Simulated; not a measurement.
# S8Lu4Cd2, r2SCAN: a self-consistent calculation at fixed positions

Program: an electronic-structure code (development build), plane waves with its own PAW datasets. The cell is strained, with displaced atoms. It was generated, and needn't be a real material.

## Input

Lengths are in Å, energies in eV and positions fractional. Keys for the starting density, mixing and convergence are left out.

```yaml
crystal:
  lattice:
    - [-0.036733, 5.400487, 5.299985]
    - [5.411841, -0.192731, 5.455983]
    - [5.48149, 5.626133, -0.26238]
  atoms:
    - { symbol: S, position: [0.368598, 0.383086, 0.385259] }
    - { symbol: S, position: [0.386721, 0.877726, 0.857348] }
    - { symbol: S, position: [0.378964, 0.383864, 0.862753] }
    - { symbol: S, position: [0.878845, 0.400243, 0.857786] }
    - { symbol: S, position: [0.87033, 0.367956, 0.37576] }
    - { symbol: S, position: [0.893904, 0.858916, 0.861005] }
    - { symbol: S, position: [0.385564, 0.853632, 0.377819] }
    - { symbol: S, position: [0.863504, 0.882867, 0.377] }
    - { symbol: Lu, position: [0.629527, 0.631234, 0.615529] }
    - { symbol: Lu, position: [0.108714, 0.621609, 0.638259] }
    - { symbol: Lu, position: [0.631975, 0.617637, 0.122143] }
    - { symbol: Lu, position: [0.627224, 0.125361, 0.624562] }
    - { symbol: Cd, position: [0.016624, 0.983698, 0.000543] }
    - { symbol: Cd, position: [0.247782, 0.258707, 0.255628] }
kpoints:
  mp_grid: { grid: [3, 3, 3], shift: [0.5, 0.5, 0.5] }
magnetization:
  spin_polarized: false
scf:
  occupations: { method: fermi_dirac }
  lower_state_search: "off"
hamiltonian:
  pseudopotentials: { kind: paw }
  xc: r2scan
basis:
  ecutwfc: 500
```

## Result

- Free energy: -82783.2484 eV per cell, -5913.0892 eV per atom (its zero depends on the PAW datasets)
- Energy extrapolated to zero smearing: -82783.2484 eV per cell
- Valence electrons: 188
- k-points at the start of the run: 14
- Spin: not polarised

Electrons near each atom are the smooth valence density's integral over a sphere (radii in Å: S 1.32, Lu 1.40, Cd 1.40). The spheres may overlap, only waves up to 11 Å⁻¹ are summed, and the values aren't ionic charges.

| Atom | Electrons |
|---|---|
| S 1 | 5.51 |
| S 2 | 5.52 |
| S 3 | 5.41 |
| S 4 | 5.49 |
| S 5 | 5.50 |
| S 6 | 5.51 |
| S 7 | 5.41 |
| S 8 | 5.44 |
| Lu 9 | 22.81 |
| Lu 10 | 22.92 |
| Lu 11 | 22.75 |
| Lu 12 | 22.78 |
| Cd 13 | 18.83 |
| Cd 14 | 18.85 |

Long-wave Fourier components of the smooth valence density, as its integral over the cell times exp(-iG·r), in electrons:

| h k l | d, Å | Re | Im |
|---|---|---|---|
| 0 0 1 | 6.593 | -15.6 | 16.0 |
| 0 1 0 | 6.482 | -16.7 | 16.6 |
| 1 0 0 | 6.249 | -10.9 | 15.1 |
| 1 1 1 | 6.192 | -12.5 | -15.7 |
| 1 0 1 | 5.598 | 1.60 | -1.49 |
| 1 1 0 | 5.497 | -3.97 | 0.68 |
| 0 1 1 | 5.464 | -3.21 | 3.07 |
| 0 1 -1 | 4.078 | 31.3 | 1.96 |
| 1 1 2 | 3.920 | 30.9 | -4.02 |
| 1 0 -1 | 3.913 | 31.0 | -5.70 |
| 1 -1 0 | 3.901 | 30.4 | -4.41 |
| 1 2 1 | 3.839 | 30.6 | 3.27 |
| 2 1 1 | 3.783 | 30.4 | -5.75 |
| 1 0 2 | 3.445 | 38.9 | 40.2 |

This state isn't known to be the ground state.
